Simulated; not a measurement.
# DyRu2Si2, PBE: a self-consistent calculation at fixed positions

Program: an electronic-structure code (development build), plane waves with its own PAW datasets. The cell is strained, with displaced atoms. It was generated, and needn't be a real material.

## Input

Lengths are in Å, energies in eV and positions fractional. Keys for the starting density, mixing and convergence are left out.

```yaml
crystal:
  lattice:
    - [0.014775, 4.181427, -0.031384]
    - [4.148043, 0.014775, -0.037211]
    - [2.123746, 2.133808, -4.9045]
  atoms:
    - { symbol: Dy, position: [0.98518, 0.035374, 0.983207] }
    - { symbol: Ru, position: [0.734638, 0.250018, 0.493386] }
    - { symbol: Ru, position: [0.249427, 0.762929, 0.533825] }
    - { symbol: Si, position: [0.380903, 0.340648, 0.289734] }
    - { symbol: Si, position: [0.674393, 0.651819, 0.669066] }
kpoints:
  mp_grid: { grid: [5, 5, 4], shift: [0.0, 0.0, 0.5] }
magnetization:
  spin_polarized: false
scf:
  occupations: { method: fermi_dirac }
  lower_state_search: "off"
hamiltonian:
  pseudopotentials: { kind: paw }
  xc: pbe
basis:
  ecutwfc: 420
```

## Result

- Free energy: -23633.4034 eV per cell, -4726.6807 eV per atom (its zero depends on the PAW datasets)
- Energy extrapolated to zero smearing: -23632.9914 eV per cell
- Valence electrons: 60
- k-points at the start of the run: 50
- Spin: not polarised

Electrons near each atom are the smooth valence density's integral over a sphere (radii in Å: Dy 1.40, Ru 1.40, Si 1.40). The spheres may overlap, only waves up to 11 Å⁻¹ are summed, and the values aren't ionic charges.

| Atom | Electrons |
|---|---|
| Dy 1 | 17.88 |
| Ru 2 | 15.75 |
| Ru 3 | 15.76 |
| Si 4 | 4.10 |
| Si 5 | 4.52 |

Long-wave Fourier components of the smooth valence density, as its integral over the cell times exp(-iG·r), in electrons:

| h k l | d, Å | Re | Im |
|---|---|---|---|
| 0 0 1 | 4.869 | -11.6 | 3.73 |
| 1 0 1 | 3.863 | 16.6 | 2.87 |
| 0 1 1 | 3.840 | 8.64 | -1.56 |
| 1 0 0 | 3.821 | 11.3 | 1.72 |
| 0 1 0 | 3.792 | 13.2 | -3.32 |
| 1 1 1 | 2.955 | -4.05 | 1.10 |
| 1 -1 0 | 2.934 | -5.13 | 1.68 |
| 1 0 2 | 2.583 | 7.17 | 4.04 |
| 0 1 2 | 2.578 | 17.2 | -0.79 |
| 1 1 2 | 2.552 | 25.8 | -1.62 |
| 1 0 -1 | 2.546 | 11.0 | -0.65 |
| 0 1 -1 | 2.535 | 13.1 | -3.61 |
| 1 -1 -1 | 2.516 | 26.1 | 5.25 |
| 1 -1 1 | 2.511 | 25.4 | 4.67 |

This state isn't known to be the ground state.
